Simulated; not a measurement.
# AuLi2O6Cl, PBE: a self-consistent calculation at fixed positions

Program: an electronic-structure code (development build), plane waves with its own PAW datasets. The cell is a known structure type with other elements put in, then strained and with its atoms displaced. It was generated, and needn't be a real material.

## Input

Lengths are in Å, energies in eV and positions fractional. Keys for the starting density, mixing and convergence are left out.

```yaml
crystal:
  lattice:
    - [5.171138, -0.006099, -0.008461]
    - [-2.590851, 4.489547, 0.006814]
    - [-0.011873, 0.004186, 7.271675]
  atoms:
    - { symbol: Au, position: [0.010109, 0.019369, 0.01805] }
    - { symbol: Li, position: [0.337381, 0.657844, 0.989018] }
    - { symbol: Li, position: [0.677377, 0.306485, 0.002382] }
    - { symbol: O, position: [0.001237, 0.627369, 0.141464] }
    - { symbol: O, position: [0.365815, 0.362918, 0.145999] }
    - { symbol: O, position: [0.648323, 0.015884, 0.127819] }
    - { symbol: O, position: [0.357132, 0.990381, 0.860193] }
    - { symbol: O, position: [0.652001, 0.644669, 0.884148] }
    - { symbol: O, position: [0.023199, 0.370216, 0.86432] }
    - { symbol: Cl, position: [0.015265, 0.008153, 0.51134] }
kpoints:
  mp_grid: { grid: [4, 4, 3], shift: [0.0, 0.0, 0.5] }
magnetization:
  spin_polarized: false
scf:
  occupations: { method: fermi_dirac }
  lower_state_search: "off"
hamiltonian:
  pseudopotentials: { kind: paw }
  xc: pbe
basis:
  ecutwfc: 420
```

## Result

- Free energy: -18024.6548 eV per cell, -1802.4655 eV per atom (its zero depends on the PAW datasets)
- Energy extrapolated to zero smearing: -18024.4188 eV per cell
- Valence electrons: 68
- k-points at the start of the run: 26
- Spin: not polarised

Electrons near each atom are the smooth valence density's integral over a sphere (radii in Å: Au 1.40, Li 1.40, O 0.95, Cl 1.28). The spheres may overlap, only waves up to 11 Å⁻¹ are summed, and the values aren't ionic charges.

| Atom | Electrons |
|---|---|
| Au 1 | 17.91 |
| Li 2 | 4.72 |
| Li 3 | 4.78 |
| O 4 | 5.30 |
| O 5 | 5.36 |
| O 6 | 5.42 |
| O 7 | 5.31 |
| O 8 | 5.34 |
| O 9 | 5.37 |
| Cl 10 | 5.81 |

Long-wave Fourier components of the smooth valence density, as its integral over the cell times exp(-iG·r), in electrons:

| h k l | d, Å | Re | Im |
|---|---|---|---|
| 0 0 1 | 7.272 | 38.6 | -1.91 |
| 0 1 0 | 4.487 | 14.1 | -2.38 |
| 1 -1 0 | 4.485 | 13.8 | 1.27 |
| 1 0 0 | 4.476 | 14.9 | -1.62 |
| 1 -1 -1 | 3.823 | 5.12 | 3.28 |
| 0 1 1 | 3.820 | 3.98 | -1.68 |
| 0 1 -1 | 3.816 | 5.97 | -0.90 |
| 1 0 -1 | 3.816 | 4.36 | 1.19 |
| 1 -1 1 | 3.812 | 4.54 | 0.32 |
| 1 0 1 | 3.808 | 5.98 | -0.71 |
| 0 0 2 | 3.636 | 17.8 | -3.21 |
| 1 -1 -2 | 2.829 | 12.7 | 3.69 |
| 0 1 2 | 2.826 | 10.8 | -3.68 |
| 1 0 -2 | 2.825 | 10.6 | 3.63 |

This state isn't known to be the ground state.
